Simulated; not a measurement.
# Pd4In8, a composed functional: a self-consistent calculation at fixed positions

Program: an electronic-structure code (development build), plane waves with its own PAW datasets. The cell is disordered. It was generated, and needn't be a real material.

## Input

Lengths are in Å, energies in eV and positions fractional. Keys for the starting density, mixing and convergence are left out.

```yaml
crystal:
  lattice:
    - [5.974121, -0.049151, -0.678117]
    - [-0.734015, 7.016059, -0.28094]
    - [0.372195, 0.581268, 6.177069]
  atoms:
    - { symbol: Pd, position: [0.255699, 0.565001, 0.162284] }
    - { symbol: Pd, position: [0.394875, 0.866736, 0.854792] }
    - { symbol: Pd, position: [0.693576, 0.4529, 0.969739] }
    - { symbol: Pd, position: [0.631382, 0.292922, 0.378958] }
    - { symbol: In, position: [0.776996, 0.119766, 0.765099] }
    - { symbol: In, position: [0.018882, 0.202342, 0.153059] }
    - { symbol: In, position: [0.712234, 0.712978, 0.618433] }
    - { symbol: In, position: [0.934228, 0.815281, 0.02568] }
    - { symbol: In, position: [0.302316, 0.246826, 0.798069] }
    - { symbol: In, position: [0.13825, 0.580254, 0.623778] }
    - { symbol: In, position: [0.479132, 0.912927, 0.295452] }
    - { symbol: In, position: [0.093191, 0.967484, 0.518482] }
kpoints:
  mp_grid: { grid: [3, 3, 3], shift: [0.5, 0.5, 0.0] }
magnetization:
  spin_polarized: false
scf:
  occupations: { method: fermi_dirac }
  lower_state_search: "off"
hamiltonian:
  pseudopotentials: { kind: paw }
  xc: { exchange: r2scan, correlation: pbe }
basis:
  ecutwfc: 500
```

## Result

- Free energy: -72833.0327 eV per cell, -6069.4194 eV per atom (its zero depends on the PAW datasets)
- Energy extrapolated to zero smearing: -72832.9477 eV per cell
- Valence electrons: 176
- k-points at the start of the run: 14
- Spin: not polarised

Electrons near each atom are the smooth valence density's integral over a sphere (radii in Å: Pd 1.40, In 1.40). The spheres may overlap, only waves up to 11 Å⁻¹ are summed, and the values aren't ionic charges.

| Atom | Electrons |
|---|---|
| Pd 1 | 17.16 |
| Pd 2 | 17.35 |
| Pd 3 | 17.22 |
| Pd 4 | 17.14 |
| In 5 | 11.58 |
| In 6 | 11.55 |
| In 7 | 11.58 |
| In 8 | 11.49 |
| In 9 | 11.51 |
| In 10 | 11.46 |
| In 11 | 11.46 |
| In 12 | 11.67 |

Long-wave Fourier components of the smooth valence density, as its integral over the cell times exp(-iG·r), in electrons:

| h k l | d, Å | Re | Im |
|---|---|---|---|
| 0 1 0 | 7.013 | 0.65 | 3.32 |
| 0 0 1 | 6.201 | 13.9 | 7.68 |
| 1 0 0 | 5.971 | -7.47 | -0.72 |
| 1 -1 0 | 4.801 | -13.3 | -3.17 |
| 0 1 1 | 4.745 | -18.2 | 11.1 |
| 0 1 -1 | 4.552 | -2.00 | -7.28 |
| 1 0 -1 | 4.410 | 3.72 | -1.57 |
| 1 1 0 | 4.328 | 18.0 | -1.87 |
| 1 0 1 | 4.200 | -3.10 | -2.50 |
| 1 -1 -1 | 3.927 | -5.55 | -2.14 |
| 1 -1 1 | 3.678 | 7.74 | 11.1 |
| 1 1 -1 | 3.565 | -3.69 | 3.46 |
| 1 1 1 | 3.534 | 6.90 | -23.3 |
| 0 2 0 | 3.507 | -4.92 | 9.88 |

This state isn't known to be the ground state.
